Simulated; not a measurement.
# Rh5Sr2B4, r2SCAN: a self-consistent calculation at fixed positions

Program: an electronic-structure code (development build), plane waves with its own PAW datasets. The cell matches entry 1511511 of the Crystallography Open Database, at 1.000 times its volume per atom.

## Input

Lengths are in Å, energies in eV and positions fractional. Keys for the starting density, mixing and convergence are left out.

```yaml
crystal:
  lattice:
    - [0.0, 5.00372793, 5.81334571]
    - [2.76890281, 0.0, 5.81334571]
    - [2.76890281, 5.00372793, 0.0]
  atoms:
    - { symbol: Rh, position: [0.25, 0.25, 0.25] }
    - { symbol: Rh, position: [0.75, 0.75, 0.75] }
    - { symbol: Rh, position: [0.0, 0.0, 0.5] }
    - { symbol: Rh, position: [0.5, 0.5, 0.0] }
    - { symbol: Rh, position: [0.5, 0.5, 0.5] }
    - { symbol: Sr, position: [0.1433, 0.1433, 0.8567] }
    - { symbol: Sr, position: [0.8567, 0.8567, 0.1433] }
    - { symbol: B, position: [0.465, 0.793, 0.207] }
    - { symbol: B, position: [0.793, 0.465, 0.535] }
    - { symbol: B, position: [0.535, 0.207, 0.793] }
    - { symbol: B, position: [0.207, 0.535, 0.465] }
kpoints:
  mp_grid: { grid: [4, 4, 4], shift: [0.0, 0.0, 0.0] }
magnetization:
  spin_polarized: false
scf:
  occupations: { method: fermi_dirac }
  lower_state_search: "off"
hamiltonian:
  pseudopotentials: { kind: paw }
  xc: r2scan
basis:
  ecutwfc: 500
```

## Result

- Free energy: -39819.7430 eV per cell, -3619.9766 eV per atom (its zero depends on the PAW datasets)
- Energy extrapolated to zero smearing: -39819.6962 eV per cell
- Valence electrons: 117
- k-points at the start of the run: 18
- Spin: not polarised

Electrons near each atom are the smooth valence density's integral over a sphere (radii in Å: Rh 1.40, Sr 1.40, B 1.15). The spheres may overlap, only waves up to 11 Å⁻¹ are summed, and the values aren't ionic charges.

| Atom | Electrons |
|---|---|
| Rh 1 | 16.67 |
| Rh 2 | 16.67 |
| Rh 3 | 16.54 |
| Rh 4 | 16.54 |
| Rh 5 | 16.49 |
| Sr 6 | 8.12 |
| Sr 7 | 8.12 |
| B 8 | 2.91 |
| B 9 | 2.91 |
| B 10 | 2.91 |
| B 11 | 2.91 |

Long-wave Fourier components of the smooth valence density, as its integral over the cell times exp(-iG·r), in electrons:

| h k l | d, Å | Re | Im |
|---|---|---|---|
| 1 1 0 | 5.813 | 10.9 | 0.00 |
| 1 0 1 | 5.004 | -32.6 | 0.00 |
| 0 0 1 | 4.473 | -8.34 | 0.00 |
| 0 1 0 | 4.473 | -8.34 | 0.00 |
| 1 0 0 | 4.473 | -8.34 | 0.00 |
| 1 1 1 | 4.473 | -8.34 | 0.00 |
| 0 1 -1 | 3.792 | 10.1 | 0.00 |
| 2 1 1 | 3.792 | 10.1 | 0.00 |
| 1 1 -1 | 3.026 | -17.1 | 0.00 |
| 2 1 0 | 3.026 | -17.1 | 0.00 |
| 1 2 0 | 3.026 | -17.1 | 0.00 |
| 2 2 1 | 3.026 | -17.1 | 0.00 |
| 2 2 0 | 2.907 | 38.9 | 0.00 |
| 2 0 1 | 2.775 | -1.81 | 0.00 |

This state isn't known to be the ground state.
